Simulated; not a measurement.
# Co2Er2O4, a composed functional: a self-consistent calculation at fixed positions

Program: an electronic-structure code (development build), plane waves with its own PAW datasets. The cell is a known structure type with other elements put in, at an estimated volume. It was generated, and needn't be a real material.

## Input

Lengths are in Å, energies in eV and positions fractional. Keys for the starting density, mixing and convergence are left out.

```yaml
crystal:
  lattice:
    - [3.35825205, 0.0, 0.0]
    - [-1.67912653, 2.90833457, 0.0]
    - [0.0, 0.0, 11.84016445]
  atoms:
    - { symbol: Co, position: [0.3333, 0.6667, 0.25] }
    - { symbol: Co, position: [0.6666, 0.3333, 0.75] }
    - { symbol: Er, position: [0.0, 0.0, 0.0] }
    - { symbol: Er, position: [0.0, 0.0, 0.5] }
    - { symbol: O, position: [0.3333, 0.6667, 0.08994] }
    - { symbol: O, position: [0.6666, 0.3333, 0.58994] }
    - { symbol: O, position: [0.3333, 0.6667, 0.41006] }
    - { symbol: O, position: [0.6667, 0.3334, 0.91006] }
kpoints:
  mp_grid: { grid: [6, 6, 2], shift: [0.0, 0.0, 0.5] }
magnetization:
  spin_polarized: false
scf:
  occupations: { method: fermi_dirac }
  lower_state_search: "off"
hamiltonian:
  pseudopotentials: { kind: paw }
  xc: { exchange: rpbe, correlation: lyp }
basis:
  ecutwfc: 420
```

## Result

- Free energy: -36723.9851 eV per cell, -4590.4981 eV per atom (its zero depends on the PAW datasets)
- Energy extrapolated to zero smearing: -36723.4308 eV per cell
- Valence electrons: 102
- k-points at the start of the run: 36
- Spin: not polarised

Electrons near each atom are the smooth valence density's integral over a sphere (radii in Å: Co 1.39, Er 1.40, O 0.95). The spheres may overlap, only waves up to 11 Å⁻¹ are summed, and the values aren't ionic charges.

| Atom | Electrons |
|---|---|
| Co 1 | 16.55 |
| Co 2 | 16.55 |
| Er 3 | 20.36 |
| Er 4 | 20.36 |
| O 5 | 5.76 |
| O 6 | 5.76 |
| O 7 | 5.76 |
| O 8 | 5.76 |

Long-wave Fourier components of the smooth valence density, as its integral over the cell times exp(-iG·r), in electrons:

| h k l | d, Å | Re | Im |
|---|---|---|---|
| 0 0 2 | 5.920 | 17.1 | 0.00 |
| 0 0 4 | 2.960 | 42.6 | 0.00 |
| 0 1 0 | 2.908 | 7.32 | 0.00 |
| 1 -1 0 | 2.908 | 7.31 | -0.01 |
| 1 0 0 | 2.908 | 7.32 | -0.01 |
| 0 1 1 | 2.824 | 29.0 | 0.00 |
| 0 1 -1 | 2.824 | -29.0 | 0.00 |
| 1 -1 1 | 2.824 | 29.0 | 0.01 |
| 1 -1 -1 | 2.824 | -29.0 | -0.01 |
| 1 0 1 | 2.824 | -29.0 | -0.01 |
| 1 0 -1 | 2.824 | 29.0 | 0.01 |
| 0 1 2 | 2.610 | 34.5 | 0.00 |
| 0 1 -2 | 2.610 | 34.5 | 0.00 |
| 1 -1 2 | 2.610 | 34.5 | 0.00 |

This state isn't known to be the ground state.
